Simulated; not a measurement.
# EuF2, PBEsol +U: a self-consistent calculation at fixed positions

Program: an electronic-structure code (development build), plane waves with its own PAW datasets. The cell is a known structure type with other elements put in, at an estimated volume. It was generated, and needn't be a real material.

## Input

Lengths are in Å, energies in eV and positions fractional. Keys for the starting density, mixing and convergence are left out.

```yaml
crystal:
  lattice:
    - [0.0, 2.95546907, 2.95546907]
    - [2.95546907, 0.0, 2.95546907]
    - [2.95546907, 2.95546907, 0.0]
  atoms:
    - { symbol: Eu, position: [0.0, 0.0, 0.0], spin: 7.0 }
    - { symbol: F, position: [0.25, 0.25, 0.25] }
    - { symbol: F, position: [0.75, 0.75, 0.75] }
kpoints:
  mp_grid: { grid: [5, 5, 5], shift: [0.0, 0.0, 0.0] }
magnetization:
  spin_polarized: true
scf:
  occupations: { method: gaussian, width: 0.0122 }
hamiltonian:
  pseudopotentials: { kind: paw }
  xc: pbesol
  hubbard:
    projectors: all-electron-ortho-atomic
    sites: [{ species: Eu, l: f, u_eff: 4.04 }]
basis:
  ecutwfc: 420
```

## Result

- Free energy: -10270.8839 eV per cell, -3423.6280 eV per atom (its zero depends on the PAW datasets)
- Energy extrapolated to zero smearing: -10270.8839 eV per cell
- Valence electrons: 31
- k-points at the start of the run: 10
- Spin: collinear
- Total spin moment of the cell: about 7.0 μB

Electrons near each atom are the smooth valence density's integral over a sphere (radii in Å: Eu 1.40, F 0.96). The spheres may overlap, only waves up to 11 Å⁻¹ are summed, and the values aren't ionic charges. The spin moments are the program's own, from other spheres that don't overlap.

| Atom | Electrons | Spin moment, μB |
|---|---|---|
| Eu 1 | 14.84 | 6.79 |
| F 2 | 6.69 | -0.01 |
| F 3 | 6.69 | -0.01 |

Eigenvalues of the Hubbard occupation matrices (spin up; spin down):

- Eu 1 4f: 1.00 1.00 1.00 1.00 1.00 1.00 1.00; 0.00 0.00 0.00 0.00 0.00 0.00 0.01

Long-wave Fourier components of the smooth valence density, as its integral over the cell times exp(-iG·r), in electrons:

| h k l | d, Å | Re | Im |
|---|---|---|---|
| 0 0 1 | 3.413 | 10.9 | 0.00 |
| 0 1 0 | 3.413 | 10.9 | 0.00 |
| 1 0 0 | 3.413 | 10.9 | 0.00 |
| 1 1 1 | 3.413 | 10.9 | 0.00 |
| 0 1 1 | 2.955 | -1.25 | 0.00 |
| 1 0 1 | 2.955 | -1.25 | 0.00 |
| 1 1 0 | 2.955 | -1.25 | 0.00 |
| 0 1 -1 | 2.090 | 14.9 | 0.00 |
| 1 0 -1 | 2.090 | 14.9 | 0.00 |
| 1 1 2 | 2.090 | 14.9 | 0.00 |
| 1 2 1 | 2.090 | 14.9 | 0.00 |
| 1 -1 0 | 2.090 | 14.9 | 0.00 |
| 2 1 1 | 2.090 | 14.9 | 0.00 |
| 0 1 2 | 1.782 | 4.96 | 0.00 |

This state isn't known to be the ground state.
